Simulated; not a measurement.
# NaBa2ZnO6, revPBE: a self-consistent calculation at fixed positions

Program: an electronic-structure code (development build), plane waves with its own PAW datasets. The cell is a crystal's, with a point defect. It was generated, and needn't be a real material.

## Input

Lengths are in Å, energies in eV and positions fractional. Keys for the starting density, mixing and convergence are left out.

```yaml
crystal:
  lattice:
    - [-0.025311, 4.149223, 4.317176]
    - [4.209245, -0.035796, 4.327661]
    - [4.097311, 4.047775, 0.076137]
  atoms:
    - { symbol: Na, position: [0.007845, 0.995383, 0.99139] }
    - { symbol: Ba, position: [0.249231, 0.257217, 0.243402] }
    - { symbol: Ba, position: [0.751918, 0.740382, 0.749844] }
    - { symbol: Zn, position: [0.504428, 0.504014, 0.502048] }
    - { symbol: O, position: [0.77913, 0.224374, 0.218568] }
    - { symbol: O, position: [0.210898, 0.783244, 0.223625] }
    - { symbol: O, position: [0.215601, 0.794544, 0.765044] }
    - { symbol: O, position: [0.773373, 0.226192, 0.772102] }
    - { symbol: O, position: [0.2221, 0.220479, 0.783597] }
    - { symbol: O, position: [0.775978, 0.769165, 0.236878] }
kpoints:
  mp_grid: { grid: [4, 4, 4], shift: [0.5, 0.0, 0.5] }
magnetization:
  spin_polarized: false
scf:
  occupations: { method: cold, width: 0.0275 }
  lower_state_search: "off"
hamiltonian:
  pseudopotentials: { kind: paw }
  xc: revpbe
basis:
  ecutwfc: 420
```

## Result

- Free energy: -20127.7296 eV per cell, -2012.7730 eV per atom (its zero depends on the PAW datasets)
- Energy extrapolated to zero smearing: -20127.7299 eV per cell
- Valence electrons: 77
- k-points at the start of the run: 32
- Spin: not polarised

Electrons near each atom are the smooth valence density's integral over a sphere (radii in Å: Na 1.40, Ba 1.40, Zn 1.40, O 0.95). The spheres may overlap, only waves up to 11 Å⁻¹ are summed, and the values aren't ionic charges.

| Atom | Electrons |
|---|---|
| Na 1 | 11.00 |
| Ba 2 | 7.35 |
| Ba 3 | 7.35 |
| Zn 4 | 10.96 |
| O 5 | 5.40 |
| O 6 | 5.42 |
| O 7 | 5.44 |
| O 8 | 5.43 |
| O 9 | 5.42 |
| O 10 | 5.43 |

Long-wave Fourier components of the smooth valence density, as its integral over the cell times exp(-iG·r), in electrons:

| h k l | d, Å | Re | Im |
|---|---|---|---|
| 0 1 0 | 4.896 | 3.01 | 0.34 |
| 1 0 0 | 4.881 | 3.92 | 0.06 |
| 1 1 1 | 4.837 | 3.56 | 0.99 |
| 0 0 1 | 4.723 | 2.75 | 0.57 |
| 1 1 0 | 4.283 | 17.1 | -1.34 |
| 0 1 1 | 4.163 | 17.3 | -0.48 |
| 1 0 1 | 4.114 | 17.3 | -1.05 |
| 1 2 1 | 3.017 | 14.2 | 0.29 |
| 2 1 1 | 2.991 | 14.1 | -1.02 |
| 1 -1 0 | 2.977 | 14.3 | -2.12 |
| 1 0 -1 | 2.955 | 13.7 | -0.96 |
| 0 1 -1 | 2.943 | 13.5 | -1.79 |
| 1 1 2 | 2.879 | 13.2 | -1.43 |
| 2 2 1 | 2.585 | -2.61 | 0.96 |

This state isn't known to be the ground state.
